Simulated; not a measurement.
# PHGeCa, a composed functional: a self-consistent calculation at fixed positions

Program: an electronic-structure code (development build), plane waves with its own PAW datasets. The cell is a known structure type with other elements put in, at an estimated volume. It was generated, and needn't be a real material.

## Input

Lengths are in Å, energies in eV and positions fractional. Keys for the starting density, mixing and convergence are left out.

```yaml
crystal:
  lattice:
    - [2.097736, 3.63338, 0.0]
    - [-2.097736, 3.63338, 0.0]
    - [0.0, 0.0, 4.851036]
  atoms:
    - { symbol: P, position: [0.6667, 0.6666, 0.5652] }
    - { symbol: H, position: [0.6667, 0.6666, 0.9293] }
    - { symbol: Ge, position: [0.3333, 0.3334, 0.4243] }
    - { symbol: Ca, position: [0.0, 0.0, 0.0] }
kpoints:
  mp_grid: { grid: [5, 5, 4], shift: [0.0, 0.0, 0.5] }
magnetization:
  spin_polarized: false
scf:
  occupations: { method: fermi_dirac }
  lower_state_search: "off"
hamiltonian:
  pseudopotentials: { kind: paw }
  xc: { exchange: { rpw86: 0.19, rpbe: 0.81 }, correlation: vwn5 }
basis:
  ecutwfc: 420
```

## Result

- Free energy: -6980.3306 eV per cell, -1745.0826 eV per atom (its zero depends on the PAW datasets)
- Energy extrapolated to zero smearing: -6980.3105 eV per cell
- Valence electrons: 30
- k-points at the start of the run: 30
- Spin: not polarised

Electrons near each atom are the smooth valence density's integral over a sphere (radii in Å: P 1.39, H 0.66, Ge 1.40, Ca 1.40). The spheres may overlap, only waves up to 11 Å⁻¹ are summed, and the values aren't ionic charges.

| Atom | Electrons |
|---|---|
| P 1 | 4.59 |
| H 2 | 0.68 |
| Ge 3 | 12.95 |
| Ca 4 | 8.43 |

Long-wave Fourier components of the smooth valence density, as its integral over the cell times exp(-iG·r), in electrons:

| h k l | d, Å | Re | Im |
|---|---|---|---|
| 0 0 1 | 4.851 | -5.32 | -3.77 |
| 0 1 0 | 3.633 | -0.63 | -6.39 |
| 1 1 0 | 3.633 | -0.62 | 6.40 |
| 1 0 0 | 3.633 | -0.62 | -6.40 |
| 0 1 1 | 2.908 | 5.52 | 8.28 |
| 0 1 -1 | 2.908 | 14.7 | 4.80 |
| 1 0 1 | 2.908 | 5.52 | 8.28 |
| 1 0 -1 | 2.908 | 14.7 | 4.81 |
| 1 1 1 | 2.908 | 14.7 | -4.81 |
| 1 1 -1 | 2.908 | 5.52 | -8.28 |
| 0 0 2 | 2.425 | 10.5 | 6.42 |
| 1 -1 0 | 2.098 | 12.4 | 0.00 |
| 1 2 0 | 2.098 | 12.4 | 0.00 |
| 2 1 0 | 2.098 | 12.4 | 0.00 |

This state isn't known to be the ground state.
